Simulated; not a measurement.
# Au12Cd4, PBEsol: a self-consistent calculation at fixed positions

Program: an electronic-structure code (development build), plane waves with its own PAW datasets. The cell is a known structure type with other elements put in, at an estimated volume, with no exact symmetry. It was generated, and needn't be a real material.

## Input

Lengths are in Å, energies in eV and positions fractional. Keys for the starting density, mixing and convergence are left out.

```yaml
crystal:
  lattice:
    - [0.00325279, 5.98180117, 0.00585702]
    - [8.94246136, -2.98605193, 0.00062754]
    - [-0.00238905, -0.00586602, -5.99354623]
  atoms:
    - { symbol: Au, position: [0.509643, 0.502604, 0.756505] }
    - { symbol: Au, position: [0.992071, 0.49811, 0.240519] }
    - { symbol: Au, position: [0.490083, 0.494436, 0.249891] }
    - { symbol: Au, position: [0.991877, 0.488598, 0.768161] }
    - { symbol: Cd, position: [0.348895, 0.719825, 0.007492] }
    - { symbol: Cd, position: [0.156018, 0.279523, 0.503375] }
    - { symbol: Cd, position: [0.626954, 0.268357, 0.98472] }
    - { symbol: Cd, position: [0.867975, 0.725874, 0.497135] }
    - { symbol: Au, position: [0.166024, 0.333378, 0.995766] }
    - { symbol: Au, position: [0.316811, 0.668662, 0.515835] }
    - { symbol: Au, position: [0.841134, 0.668455, 0.9963] }
    - { symbol: Au, position: [0.66015, 0.324262, 0.497304] }
    - { symbol: Au, position: [0.185748, 0.998203, 0.690398] }
    - { symbol: Au, position: [0.288766, 0.999886, 0.191243] }
    - { symbol: Au, position: [0.819463, 0.004723, 0.308601] }
    - { symbol: Au, position: [0.693609, 0.002765, 0.81964] }
kpoints:
  mp_grid: { grid: [3, 2, 3], shift: [0.0, 0.5, 0.0] }
magnetization:
  spin_polarized: false
scf:
  occupations: { method: fermi_dirac }
  lower_state_search: "off"
hamiltonian:
  pseudopotentials: { kind: paw }
  xc: pbesol
basis:
  ecutwfc: 420
```

## Result

- Free energy: -188817.2979 eV per cell, -11801.0811 eV per atom (its zero depends on the PAW datasets)
- Energy extrapolated to zero smearing: -188817.1986 eV per cell
- Valence electrons: 308
- k-points at the start of the run: 9
- Spin: not polarised

Electrons near each atom are the smooth valence density's integral over a sphere (radii in Å: Au 1.40, Cd 1.40). The spheres may overlap, only waves up to 11 Å⁻¹ are summed, and the values aren't ionic charges.

| Atom | Electrons |
|---|---|
| Au 1 | 18.12 |
| Au 2 | 18.13 |
| Au 3 | 18.08 |
| Au 4 | 18.20 |
| Cd 5 | 18.71 |
| Cd 6 | 18.73 |
| Cd 7 | 18.73 |
| Cd 8 | 18.69 |
| Au 9 | 18.11 |
| Au 10 | 17.93 |
| Au 11 | 18.05 |
| Au 12 | 17.96 |
| Au 13 | 17.61 |
| Au 14 | 17.61 |
| Au 15 | 17.61 |
| Au 16 | 17.61 |

Long-wave Fourier components of the smooth valence density, as its integral over the cell times exp(-iG·r), in electrons:

| h k l | d, Å | Re | Im |
|---|---|---|---|
| 0 1 0 | 8.944 | -46.5 | -2.83 |
| 0 0 1 | 5.994 | 4.52 | 2.55 |
| 1 0 0 | 5.675 | 4.59 | -3.99 |
| 1 -1 0 | 5.671 | 0.79 | -4.75 |
| 0 1 -1 | 4.981 | -4.01 | 1.54 |
| 0 1 1 | 4.977 | -1.45 | -1.32 |
| 0 2 0 | 4.472 | 26.2 | 0.17 |
| 1 1 0 | 4.225 | 3.27 | 6.20 |
| 1 -2 0 | 4.221 | 1.53 | 1.23 |
| 1 0 -1 | 4.125 | -14.6 | 3.98 |
| 1 -1 -1 | 4.123 | -21.2 | 4.27 |
| 1 0 1 | 4.117 | -19.0 | -1.00 |
| 1 -1 1 | 4.116 | -22.1 | -0.59 |
| 0 2 -1 | 3.586 | 5.09 | 0.14 |

This state isn't known to be the ground state.
